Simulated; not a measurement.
# Fe6Ge6, r2SCAN: a self-consistent calculation at fixed positions

Program: an electronic-structure code (development build), plane waves with its own PAW datasets. The cell is a crystal's, with a point defect. It was generated, and needn't be a real material.

## Input

Lengths are in Å, energies in eV and positions fractional. Keys for the starting density, mixing and convergence are left out.

```yaml
crystal:
  lattice:
    - [2.519625, 4.388647, 0.114065]
    - [-2.703583, 4.494855, 0.031081]
    - [0.132139, 0.133439, 8.035444]
  atoms:
    - { symbol: Fe, position: [0.508141, 0.474337, 0.238714] }
    - { symbol: Fe, position: [0.502368, 0.028483, 0.237783] }
    - { symbol: Fe, position: [0.000331, 0.468074, 0.248802] }
    - { symbol: Fe, position: [0.015879, 0.525321, 0.73277] }
    - { symbol: Fe, position: [0.484373, 0.981841, 0.747808] }
    - { symbol: Fe, position: [0.499204, 0.495123, 0.754513] }
    - { symbol: Ge, position: [0.33586, 0.336115, 0.495687] }
    - { symbol: Ge, position: [0.678911, 0.689553, 0.48628] }
    - { symbol: Ge, position: [0.962143, 0.046962, 0.161934] }
    - { symbol: Ge, position: [0.015826, 0.013321, 0.836665] }
    - { symbol: Ge, position: [0.36881, 0.308568, 0.999254] }
    - { symbol: Ge, position: [0.645913, 0.689087, 0.005908] }
kpoints:
  mp_grid: { grid: [4, 4, 3], shift: [0.0, 0.0, 0.0] }
magnetization:
  spin_polarized: false
scf:
  occupations: { method: fermi_dirac, width: 0.0241 }
  lower_state_search: "off"
hamiltonian:
  pseudopotentials: { kind: paw }
  xc: r2scan
basis:
  ecutwfc: 500
```

## Result

- Free energy: -52726.3211 eV per cell, -4393.8601 eV per atom (its zero depends on the PAW datasets)
- Energy extrapolated to zero smearing: -52726.3014 eV per cell
- Valence electrons: 180
- k-points at the start of the run: 26
- Spin: not polarised

Electrons near each atom are the smooth valence density's integral over a sphere (radii in Å: Fe 1.40, Ge 1.40). The spheres may overlap, only waves up to 11 Å⁻¹ are summed, and the values aren't ionic charges.

| Atom | Electrons |
|---|---|
| Fe 1 | 16.08 |
| Fe 2 | 16.09 |
| Fe 3 | 16.00 |
| Fe 4 | 15.84 |
| Fe 5 | 15.93 |
| Fe 6 | 15.87 |
| Ge 7 | 13.10 |
| Ge 8 | 13.04 |
| Ge 9 | 13.09 |
| Ge 10 | 12.97 |
| Ge 11 | 13.25 |
| Ge 12 | 13.12 |

Long-wave Fourier components of the smooth valence density, as its integral over the cell times exp(-iG·r), in electrons:

| h k l | d, Å | Re | Im |
|---|---|---|---|
| 0 0 1 | 8.029 | 14.6 | -1.87 |
| 0 1 0 | 4.582 | -23.1 | -7.70 |
| 1 1 0 | 4.437 | -27.2 | 1.88 |
| 1 0 0 | 4.418 | -30.1 | 0.86 |
| 0 0 2 | 4.014 | -44.1 | -4.84 |
| 0 1 -1 | 4.000 | 24.9 | -4.65 |
| 0 1 1 | 3.960 | 2.66 | -2.55 |
| 1 0 1 | 3.946 | 11.7 | 2.11 |
| 1 1 1 | 3.941 | 16.0 | -1.38 |
| 1 1 -1 | 3.829 | 14.4 | -3.82 |
| 1 0 -1 | 3.799 | -3.56 | 0.34 |
| 1 0 2 | 3.040 | -4.82 | 1.78 |
| 0 1 -2 | 3.037 | 0.61 | 4.48 |
| 1 1 2 | 3.028 | -4.93 | 3.34 |

This state isn't known to be the ground state.
